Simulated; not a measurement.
# SiCs2F6, RPBE: a self-consistent calculation at fixed positions

Program: an electronic-structure code (development build), plane waves with its own PAW datasets. The cell is strained, with displaced atoms. It was generated, and needn't be a real material.

## Input

Lengths are in Å, energies in eV and positions fractional. Keys for the starting density, mixing and convergence are left out.

```yaml
crystal:
  lattice:
    - [-0.066725, 4.318072, 4.349649]
    - [4.406594, -0.279766, 4.56269]
    - [4.226236, 4.350755, -0.099408]
  atoms:
    - { symbol: Si, position: [0.006809, 0.008624, 0.016368] }
    - { symbol: Cs, position: [0.281521, 0.256848, 0.233063] }
    - { symbol: Cs, position: [0.786571, 0.781388, 0.718914] }
    - { symbol: F, position: [0.74937, 0.222182, 0.217144] }
    - { symbol: F, position: [0.204637, 0.79678, 0.204502] }
    - { symbol: F, position: [0.184566, 0.804557, 0.796332] }
    - { symbol: F, position: [0.837719, 0.197813, 0.749591] }
    - { symbol: F, position: [0.175505, 0.216636, 0.790353] }
    - { symbol: F, position: [0.811398, 0.786121, 0.21583] }
kpoints:
  mp_grid: { grid: [4, 4, 4], shift: [0.0, 0.5, 0.5] }
magnetization:
  spin_polarized: false
scf:
  occupations: { method: gaussian, width: 0.0227 }
  lower_state_search: "off"
hamiltonian:
  pseudopotentials: { kind: paw }
  xc: rpbe
basis:
  ecutwfc: 420
```

## Result

- Free energy: -16871.8017 eV per cell, -1874.6446 eV per atom (its zero depends on the PAW datasets)
- Energy extrapolated to zero smearing: -16871.8017 eV per cell
- Valence electrons: 64
- k-points at the start of the run: 32
- Spin: not polarised

Electrons near each atom are the smooth valence density's integral over a sphere (radii in Å: Si 1.40, Cs 1.40, F 0.96). The spheres may overlap, only waves up to 11 Å⁻¹ are summed, and the values aren't ionic charges.

| Atom | Electrons |
|---|---|
| Si 1 | 5.31 |
| Cs 2 | 6.73 |
| Cs 3 | 6.74 |
| F 4 | 6.72 |
| F 5 | 6.75 |
| F 6 | 6.74 |
| F 7 | 6.71 |
| F 8 | 6.76 |
| F 9 | 6.72 |

Long-wave Fourier components of the smooth valence density, as its integral over the cell times exp(-iG·r), in electrons:

| h k l | d, Å | Re | Im |
|---|---|---|---|
| 0 1 0 | 5.386 | 13.5 | -0.45 |
| 0 0 1 | 5.099 | 9.67 | -0.11 |
| 1 0 0 | 5.060 | 15.5 | 0.04 |
| 1 1 1 | 4.956 | 13.7 | 0.37 |
| 1 1 0 | 4.497 | 6.88 | 3.05 |
| 1 0 1 | 4.461 | 5.50 | 2.63 |
| 0 1 1 | 4.344 | 5.43 | 2.47 |
| 0 1 -1 | 3.281 | -1.31 | -1.13 |
| 1 -1 0 | 3.201 | 0.72 | -1.74 |
| 1 2 1 | 3.160 | -0.17 | -1.66 |
| 1 0 -1 | 3.089 | -1.34 | -8.21 |
| 2 1 1 | 3.064 | 1.15 | 1.06 |
| 1 1 2 | 3.030 | -1.66 | -2.60 |
| 1 -1 1 | 2.787 | -5.55 | 0.47 |

This state isn't known to be the ground state.
